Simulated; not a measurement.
# Ni2S4, HSE06: a self-consistent calculation at fixed positions

Program: an electronic-structure code (development build), plane waves with its own PAW datasets. The cell is a known structure type with other elements put in, at an estimated volume. It was generated, and needn't be a real material.

## Input

Lengths are in Å, energies in eV and positions fractional. Keys for the starting density, mixing and convergence are left out.

```yaml
crystal:
  lattice:
    - [4.359369, 0.0, 0.0]
    - [0.0, 5.320474, 0.0]
    - [0.0, 0.0, 3.322594]
  atoms:
    - { symbol: Ni, position: [0.0, 0.0, 0.0], spin: 2.0 }
    - { symbol: Ni, position: [0.5, 0.5, 0.5], spin: -2.0 }
    - { symbol: S, position: [0.2, 0.378, 0.0] }
    - { symbol: S, position: [0.8, 0.622, 0.0] }
    - { symbol: S, position: [0.7, 0.122, 0.5] }
    - { symbol: S, position: [0.3, 0.878, 0.5] }
kpoints:
  mp_grid: { grid: [4, 4, 5], shift: [0, 0, 0] }
magnetization:
  spin_polarized: true
scf:
  occupations: { method: fermi_dirac }
hamiltonian:
  pseudopotentials: { kind: paw }
  xc: hse06
basis:
  ecutwfc: 420
```

## Result

- Free energy: -15286.8215 eV per cell, -2547.8036 eV per atom (its zero depends on the PAW datasets)
- Energy extrapolated to zero smearing: -15286.8140 eV per cell
- Valence electrons: 60
- k-points at the start of the run: 30
- Spin: collinear
- Total spin moment of the cell: about 0.0 μB

Electrons near each atom are the smooth valence density's integral over a sphere (radii in Å: Ni 1.38, S 1.32). The spheres may overlap, only waves up to 11 Å⁻¹ are summed, and the values aren't ionic charges. The spin moments are the program's own, from other spheres that don't overlap.

| Atom | Electrons | Spin moment, μB |
|---|---|---|
| Ni 1 | 18.58 | -1.24 |
| Ni 2 | 18.58 | 1.24 |
| S 3 | 5.70 | 0.06 |
| S 4 | 5.70 | 0.06 |
| S 5 | 5.70 | -0.06 |
| S 6 | 5.70 | -0.06 |

Long-wave Fourier components of the smooth valence density, as its integral over the cell times exp(-iG·r), in electrons:

| h k l | d, Å | Re | Im |
|---|---|---|---|
| 1 1 0 | 3.372 | 25.9 | 0.00 |
| 1 -1 0 | 3.372 | 25.9 | 0.00 |
| 0 1 1 | 2.818 | 19.8 | 0.00 |
| 0 1 -1 | 2.818 | 19.8 | 0.00 |
| 0 2 0 | 2.660 | 25.8 | 0.00 |
| 1 0 1 | 2.643 | 27.9 | 0.00 |
| 1 0 -1 | 2.643 | 27.9 | 0.00 |
| 1 1 1 | 2.367 | -3.96 | 0.00 |
| 1 1 -1 | 2.367 | -3.96 | 0.00 |
| 1 -1 1 | 2.367 | 3.96 | 0.00 |
| 1 -1 -1 | 2.367 | 3.96 | 0.00 |
| 1 2 0 | 2.271 | 5.27 | 0.00 |
| 1 -2 0 | 2.271 | -5.27 | 0.00 |
| 2 0 0 | 2.180 | 18.3 | 0.00 |

This state isn't known to be the ground state.
